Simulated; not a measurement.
# Cu4Sc4O8, PBE +U: a self-consistent calculation at fixed positions

Program: an electronic-structure code (development build), plane waves with its own PAW datasets. The cell matches entry 4000156 of the Crystallography Open Database, at 1.039 times its volume per atom.

## Input

Lengths are in Å, energies in eV and positions fractional. Keys for the starting density, mixing and convergence are left out.

```yaml
crystal:
  lattice:
    - [1.62791761, 2.81964081, 0.0]
    - [4.88375284, -2.81964081, 0.0]
    - [0.0, 0.0, 11.53174986]
  atoms:
    - { symbol: Cu, position: [0.0, 0.3333, 0.25] }
    - { symbol: Cu, position: [0.5, 0.8333, 0.25] }
    - { symbol: Cu, position: [0.49995, 0.16665, 0.75] }
    - { symbol: Cu, position: [0.99995, 0.66665, 0.75] }
    - { symbol: Sc, position: [0.0, 0.0, 0.5] }
    - { symbol: Sc, position: [0.5, 0.5, 0.5] }
    - { symbol: Sc, position: [0.0, 0.0, 0.0] }
    - { symbol: Sc, position: [0.5, 0.5, 0.0] }
    - { symbol: O, position: [0.0, 0.3333, 0.08928] }
    - { symbol: O, position: [0.5, 0.8333, 0.08928] }
    - { symbol: O, position: [0.49995, 0.16665, 0.58928] }
    - { symbol: O, position: [0.99995, 0.66665, 0.58928] }
    - { symbol: O, position: [0.0, 0.3333, 0.41072] }
    - { symbol: O, position: [0.5, 0.8333, 0.41072] }
    - { symbol: O, position: [5.0e-05, 0.66665, 0.91072] }
    - { symbol: O, position: [0.50005, 0.16665, 0.91072] }
kpoints:
  mp_grid: { grid: [6, 3, 2], shift: [0.5, 0.0, 0.5] }
magnetization:
  spin_polarized: true
scf:
  occupations: { method: fermi_dirac }
hamiltonian:
  pseudopotentials: { kind: paw }
  xc: pbe
  hubbard:
    projectors: all-electron-ortho-atomic
    sites: [{ species: Cu, l: d, u_eff: 2.48 }]
basis:
  ecutwfc: 420
```

## Result

- Free energy: -39600.1281 eV per cell, -2475.0080 eV per atom (its zero depends on the PAW datasets)
- Energy extrapolated to zero smearing: -39600.1281 eV per cell
- Valence electrons: 168
- k-points at the start of the run: 18
- Spin: collinear, with every site's spin moment under 0.01 μB

Electrons near each atom are the smooth valence density's integral over a sphere (radii in Å: Cu 1.40, Sc 1.40, O 0.95). The spheres may overlap, only waves up to 11 Å⁻¹ are summed, and the values aren't ionic charges.

| Atom | Electrons |
|---|---|
| Cu 1 | 18.92 |
| Cu 2 | 18.92 |
| Cu 3 | 18.92 |
| Cu 4 | 18.92 |
| Sc 5 | 9.88 |
| Sc 6 | 9.88 |
| Sc 7 | 9.88 |
| Sc 8 | 9.88 |
| O 9 | 5.74 |
| O 10 | 5.74 |
| O 11 | 5.74 |
| O 12 | 5.74 |
| O 13 | 5.74 |
| O 14 | 5.74 |
| O 15 | 5.74 |
| O 16 | 5.74 |

Long-wave Fourier components of the smooth valence density, as its integral over the cell times exp(-iG·r), in electrons:

| h k l | d, Å | Re | Im |
|---|---|---|---|
| 0 0 2 | 5.766 | -14.1 | 0.00 |
| 0 0 4 | 2.883 | 60.0 | 0.00 |
| 1 -1 0 | 2.820 | -21.8 | 0.00 |
| 0 2 0 | 2.820 | -21.8 | -0.01 |
| 1 1 0 | 2.820 | -21.8 | -0.01 |
| 1 -1 1 | 2.739 | 63.8 | 0.00 |
| 1 -1 -1 | 2.739 | -63.8 | 0.00 |
| 0 2 1 | 2.739 | 63.8 | 0.02 |
| 0 2 -1 | 2.739 | -63.8 | -0.02 |
| 1 1 1 | 2.739 | -63.8 | -0.02 |
| 1 1 -1 | 2.739 | 63.8 | 0.02 |
| 1 -1 2 | 2.533 | 41.4 | 0.00 |
| 1 -1 -2 | 2.533 | 41.4 | 0.01 |
| 0 2 2 | 2.533 | 41.4 | 0.01 |

This state isn't known to be the ground state.
